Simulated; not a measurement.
# Ni5Gd, ωPBEh: a self-consistent calculation at fixed positions

Program: an electronic-structure code (development build), plane waves with its own PAW datasets. The cell is a known structure type with other elements put in, at an estimated volume. It was generated, and needn't be a real material.

## Input

Lengths are in Å, energies in eV and positions fractional. Keys for the starting density, mixing and convergence are left out.

```yaml
crystal:
  lattice:
    - [2.479535, 4.294679, 0.0]
    - [-2.479535, 4.294679, 0.0]
    - [0.0, 0.0, 4.0288]
  atoms:
    - { symbol: Ni, position: [0.3333, 0.3334, 0.0], spin: -2.0 }
    - { symbol: Ni, position: [0.6666, 0.6667, 0.0], spin: 2.0 }
    - { symbol: Gd, position: [0.0, 0.0, 0.0], spin: 7.0 }
    - { symbol: Ni, position: [0.5, 0.5, 0.5], spin: 2.0 }
    - { symbol: Ni, position: [0.5, 0.0, 0.5], spin: 2.0 }
    - { symbol: Ni, position: [0.0, 0.5, 0.5], spin: 2.0 }
kpoints:
  mp_grid: { grid: [4, 4, 5], shift: [0, 0, 0] }
magnetization:
  spin_polarized: true
scf:
  occupations: { method: fermi_dirac, width: 0.0579 }
hamiltonian:
  pseudopotentials: { kind: paw }
  xc: wpbeh
basis:
  ecutwfc: 420
```

## Result

- Free energy: -38520.7840 eV per cell, -6420.1307 eV per atom (its zero depends on the PAW datasets)
- Energy extrapolated to zero smearing: -38520.7798 eV per cell
- Valence electrons: 108
- k-points at the start of the run: 30
- Spin: collinear
- Total spin moment of the cell: about 9.7 μB

Electrons near each atom are the smooth valence density's integral over a sphere (radii in Å: Ni 1.38, Gd 1.40). The spheres may overlap, only waves up to 11 Å⁻¹ are summed, and the values aren't ionic charges. The spin moments are the program's own, from other spheres that don't overlap.

| Atom | Electrons | Spin moment, μB |
|---|---|---|
| Ni 1 | 17.94 | -0.06 |
| Ni 2 | 17.78 | 0.93 |
| Gd 3 | 15.59 | 6.97 |
| Ni 4 | 17.86 | 0.71 |
| Ni 5 | 17.86 | 0.71 |
| Ni 6 | 17.86 | 0.71 |

Long-wave Fourier components of the smooth valence density, as its integral over the cell times exp(-iG·r), in electrons:

| h k l | d, Å | Re | Im |
|---|---|---|---|
| 0 1 0 | 4.295 | -17.9 | -0.09 |
| 1 0 0 | 4.295 | -17.9 | -0.08 |
| 1 1 0 | 4.295 | -17.9 | 0.09 |
| 0 0 1 | 4.029 | -2.50 | 0.00 |
| 0 1 1 | 2.938 | 10.2 | -0.10 |
| 0 1 -1 | 2.938 | 10.2 | -0.12 |
| 1 0 1 | 2.938 | 10.2 | -0.11 |
| 1 0 -1 | 2.938 | 10.1 | -0.06 |
| 1 1 1 | 2.938 | 10.2 | 0.12 |
| 1 1 -1 | 2.938 | 10.1 | 0.09 |
| 1 -1 0 | 2.479 | 20.8 | 0.02 |
| 1 2 0 | 2.479 | 20.7 | -0.01 |
| 2 1 0 | 2.479 | 20.8 | 0.01 |
| 0 2 0 | 2.147 | 29.3 | 0.07 |

This state isn't known to be the ground state.
